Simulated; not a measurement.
# Rh3BDy, PBE: a self-consistent calculation at fixed positions

Program: an electronic-structure code (development build), plane waves with its own PAW datasets. The cell is a known structure type with other elements put in, then strained and with its atoms displaced. It was generated, and needn't be a real material.

## Input

Lengths are in Å, energies in eV and positions fractional. Keys for the starting density, mixing and convergence are left out.

```yaml
crystal:
  lattice:
    - [4.161081, 0.004161, -0.012665]
    - [0.004161, 4.079554, 0.07776]
    - [-0.012665, 0.07776, 4.102991]
  atoms:
    - { symbol: Rh, position: [0.986628, 0.481906, 0.473784] }
    - { symbol: Rh, position: [0.525553, 0.998862, 0.474462] }
    - { symbol: Rh, position: [0.466494, 0.497207, 0.976092] }
    - { symbol: B, position: [0.542834, 0.496918, 0.472739] }
    - { symbol: Dy, position: [0.994581, 0.994132, 0.997464] }
kpoints:
  mp_grid: { grid: [4, 5, 5], shift: [0.5, 0.5, 0.5] }
magnetization:
  spin_polarized: false
scf:
  occupations: { method: fermi_dirac }
  lower_state_search: "off"
hamiltonian:
  pseudopotentials: { kind: paw }
  xc: pbe
basis:
  ecutwfc: 420
```

## Result

- Free energy: -29968.8792 eV per cell, -5993.7758 eV per atom (its zero depends on the PAW datasets)
- Energy extrapolated to zero smearing: -29968.4364 eV per cell
- Valence electrons: 74
- k-points at the start of the run: 50
- Spin: not polarised

Electrons near each atom are the smooth valence density's integral over a sphere (radii in Å: Rh 1.40, B 1.15, Dy 1.40). The spheres may overlap, only waves up to 11 Å⁻¹ are summed, and the values aren't ionic charges.

| Atom | Electrons |
|---|---|
| Rh 1 | 16.67 |
| Rh 2 | 16.62 |
| Rh 3 | 16.56 |
| B 4 | 3.78 |
| Dy 5 | 18.12 |

Long-wave Fourier components of the smooth valence density, as its integral over the cell times exp(-iG·r), in electrons:

| h k l | d, Å | Re | Im |
|---|---|---|---|
| 1 0 0 | 4.161 | 0.60 | 1.55 |
| 0 0 1 | 4.101 | 0.37 | -2.39 |
| 0 1 0 | 4.077 | 0.23 | -1.10 |
| 0 1 1 | 2.948 | 3.10 | 0.29 |
| 1 0 -1 | 2.930 | 2.60 | -3.49 |
| 1 1 0 | 2.915 | 3.20 | 2.41 |
| 1 0 1 | 2.912 | 4.19 | -5.84 |
| 1 -1 0 | 2.909 | 3.11 | 3.60 |
| 0 1 -1 | 2.838 | 3.33 | 2.46 |
| 1 -1 -1 | 2.409 | 34.8 | -3.80 |
| 1 1 1 | 2.402 | 34.0 | 7.28 |
| 1 1 -1 | 2.351 | 34.0 | -0.69 |
| 1 -1 1 | 2.338 | 33.6 | 4.12 |
| 2 0 0 | 2.080 | 29.6 | 2.13 |

This state isn't known to be the ground state.
